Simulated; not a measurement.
# SiCs2F6, PBE: a self-consistent calculation at fixed positions

Program: an electronic-structure code (development build), plane waves with its own PAW datasets. The cell matches entry 1010285 of the Crystallography Open Database, at 1.033 times its volume per atom.

## Input

Lengths are in Å, energies in eV and positions fractional. Keys for the starting density, mixing and convergence are left out.

```yaml
crystal:
  lattice:
    - [0.0, 4.49283, 4.49283]
    - [4.49283, 0.0, 4.49283]
    - [4.49283, 4.49283, 0.0]
  atoms:
    - { symbol: Si, position: [0.0, 0.0, 0.0] }
    - { symbol: Cs, position: [0.25, 0.25, 0.25] }
    - { symbol: Cs, position: [0.75, 0.75, 0.75] }
    - { symbol: F, position: [0.79, 0.21, 0.21] }
    - { symbol: F, position: [0.21, 0.79, 0.21] }
    - { symbol: F, position: [0.21, 0.79, 0.79] }
    - { symbol: F, position: [0.79, 0.21, 0.79] }
    - { symbol: F, position: [0.21, 0.21, 0.79] }
    - { symbol: F, position: [0.79, 0.79, 0.21] }
kpoints:
  mp_grid: { grid: [4, 4, 4], shift: [0.0, 0.0, 0.0] }
magnetization:
  spin_polarized: false
scf:
  occupations: { method: fermi_dirac }
  lower_state_search: "off"
hamiltonian:
  pseudopotentials: { kind: paw }
  xc: pbe
basis:
  ecutwfc: 420
```

## Result

- Free energy: -16837.7141 eV per cell, -1870.8571 eV per atom (its zero depends on the PAW datasets)
- Energy extrapolated to zero smearing: -16837.7141 eV per cell
- Valence electrons: 64
- k-points at the start of the run: 8
- Spin: not polarised

Electrons near each atom are the smooth valence density's integral over a sphere (radii in Å: Si 1.40, Cs 1.40, F 0.96). The spheres may overlap, only waves up to 11 Å⁻¹ are summed, and the values aren't ionic charges.

| Atom | Electrons |
|---|---|
| Si 1 | 4.46 |
| Cs 2 | 6.70 |
| Cs 3 | 6.70 |
| F 4 | 6.68 |
| F 5 | 6.68 |
| F 6 | 6.68 |
| F 7 | 6.68 |
| F 8 | 6.68 |
| F 9 | 6.68 |

Long-wave Fourier components of the smooth valence density, as its integral over the cell times exp(-iG·r), in electrons:

| h k l | d, Å | Re | Im |
|---|---|---|---|
| 0 0 1 | 5.188 | 11.9 | 0.00 |
| 0 1 0 | 5.188 | 11.9 | 0.00 |
| 1 0 0 | 5.188 | 11.9 | 0.00 |
| 1 1 1 | 5.188 | 11.9 | 0.00 |
| 0 1 1 | 4.493 | 5.53 | 0.00 |
| 1 0 1 | 4.493 | 5.53 | 0.00 |
| 1 1 0 | 4.493 | 5.53 | 0.00 |
| 1 2 1 | 3.177 | -0.87 | 0.00 |
| 2 1 1 | 3.177 | -0.87 | 0.00 |
| 0 1 -1 | 3.177 | -0.87 | 0.00 |
| 1 0 -1 | 3.177 | -0.87 | 0.00 |
| 1 1 2 | 3.177 | -0.87 | 0.00 |
| 1 -1 0 | 3.177 | -0.87 | 0.00 |
| 0 1 2 | 2.709 | -1.42 | 0.00 |

This state isn't known to be the ground state.
